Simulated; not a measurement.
# Ge4As2, a composed functional: a self-consistent calculation at fixed positions

Program: an electronic-structure code (development build), plane waves with its own PAW datasets. The cell is a known structure type with other elements put in, at an estimated volume. It was generated, and needn't be a real material.

## Input

Lengths are in Å, energies in eV and positions fractional. Keys for the starting density, mixing and convergence are left out.

```yaml
crystal:
  lattice:
    - [0.0, 4.035763, 0.0]
    - [4.035763, 0.0, 0.0]
    - [2.017882, 2.017882, -6.793502]
  atoms:
    - { symbol: Ge, position: [0.41, 0.41, 0.18] }
    - { symbol: Ge, position: [0.16, 0.66, 0.68] }
    - { symbol: Ge, position: [0.34, 0.84, 0.32] }
    - { symbol: Ge, position: [0.59, 0.59, 0.82] }
    - { symbol: As, position: [0.0, 0.0, 0.0] }
    - { symbol: As, position: [0.75, 0.25, 0.5] }
kpoints:
  mp_grid: { grid: [3, 3, 2], shift: [0, 0, 0] }
magnetization:
  spin_polarized: false
scf:
  occupations: { method: fermi_dirac, width: 0.1124 }
hamiltonian:
  pseudopotentials: { kind: paw }
  xc:
    exchange: pbe
    correlation: pbe
    exx: [{ coeff: 0.291, omega: 0.929 }, { coeff: 0.09 }]
basis:
  ecutwfc: 420
```

## Result

The hybrid ran on the mesh above. Its free energy and density were then corrected to a 5×5×3 mesh, by adding the change that a PBE run showed between the two meshes.

- Free energy: -26892.6030 eV per cell, -4482.1005 eV per atom (its zero depends on the PAW datasets)
- Valence electrons: 86
- k-points at the start of the run: 8
- Spin: not polarised

Electrons near each atom are the smooth valence density's integral over a sphere (radii in Å: Ge 1.40, As 1.40). The spheres may overlap, only waves up to 11 Å⁻¹ are summed, and the values aren't ionic charges.

| Atom | Electrons |
|---|---|
| Ge 1 | 13.18 |
| Ge 2 | 13.18 |
| Ge 3 | 13.18 |
| Ge 4 | 13.18 |
| As 5 | 13.82 |
| As 6 | 13.82 |

Long-wave Fourier components of the smooth valence density, as its integral over the cell times exp(-iG·r), in electrons:

| h k l | d, Å | Re | Im |
|---|---|---|---|
| 0 1 0 | 3.869 | -6.89 | 6.89 |
| 0 1 1 | 3.869 | -6.88 | -6.88 |
| 1 0 0 | 3.869 | -6.89 | -6.89 |
| 1 0 1 | 3.869 | -6.88 | 6.88 |
| 0 0 2 | 3.397 | -4.66 | 0.00 |
| 0 1 2 | 3.013 | 12.5 | -12.5 |
| 0 1 -1 | 3.013 | 12.5 | 12.5 |
| 1 0 2 | 3.013 | 12.5 | 12.5 |
| 1 0 -1 | 3.013 | 12.5 | -12.5 |
| 1 1 0 | 2.631 | 33.4 | 0.00 |
| 1 -1 1 | 2.631 | 33.4 | 0.00 |
| 1 -1 -1 | 2.631 | 33.4 | 0.00 |
| 1 1 2 | 2.631 | 33.4 | 0.00 |
| 0 1 -2 | 2.254 | 23.2 | -23.2 |

This state isn't known to be the ground state.
